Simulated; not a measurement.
# W, a composed functional: a self-consistent calculation at fixed positions

Program: an electronic-structure code (development build), plane waves with its own PAW datasets. The system is an isolated atom, molecule or cluster in a periodic box.

## Input

Lengths are in Å, energies in eV and positions fractional. Keys for the starting density, mixing and convergence are left out.

```yaml
crystal:
  lattice:
    - [10.403618, 0.0, 0.0]
    - [0.0, 9.051004, 0.0]
    - [0.0, 0.0, 10.672215]
  atoms:
    - { symbol: W, position: [0.045986, 0.523865, 0.809916] }
kpoints:
  mp_grid: { grid: [1, 1, 1], shift: [0.0, 0.0, 0.0] }
magnetization:
  spin_polarized: false
scf:
  occupations: { method: fermi_dirac }
  lower_state_search: "off"
hamiltonian:
  pseudopotentials: { kind: paw }
  xc: { exchange: { b88: 0.52, rpbe: 0.48 }, correlation: pbe }
basis:
  ecutwfc: 420
```

## Result

- Free energy: -10399.7768 eV per cell, -10399.7768 eV per atom (its zero depends on the PAW datasets)
- Energy extrapolated to zero smearing: -10399.4403 eV per cell
- Valence electrons: 14
- k-points at the start of the run: 1
- Spin: not polarised

Electrons near each atom are the smooth valence density's integral over a sphere (radii in Å: W 1.40). The spheres may overlap, only waves up to 11 Å⁻¹ are summed, and the values aren't ionic charges.

| Atom | Electrons |
|---|---|
| W 1 | 11.77 |

Long-wave Fourier components of the smooth valence density, as its integral over the cell times exp(-iG·r), in electrons:

| h k l | d, Å | Re | Im |
|---|---|---|---|
| 0 0 1 | 10.672 | 4.82 | 12.2 |
| 1 0 0 | 10.404 | 12.5 | -3.73 |
| 0 1 0 | 9.051 | -12.7 | 1.91 |
| 1 0 1 | 7.450 | 7.60 | 9.68 |
| 1 0 -1 | 7.450 | 1.08 | -12.3 |
| 0 1 1 | 6.903 | -6.06 | -10.4 |
| 0 1 -1 | 6.903 | -2.71 | 11.7 |
| 1 1 0 | 6.829 | -10.9 | 5.11 |
| 1 -1 0 | 6.829 | -11.9 | 1.66 |
| 1 1 1 | 5.752 | -8.26 | -7.78 |
| 1 1 -1 | 5.752 | 0.71 | 11.3 |
| 1 -1 1 | 5.752 | -5.59 | -9.87 |
| 1 -1 -1 | 5.752 | -2.67 | 11.0 |
| 0 0 2 | 5.336 | -8.03 | 7.52 |

This state isn't known to be the ground state.
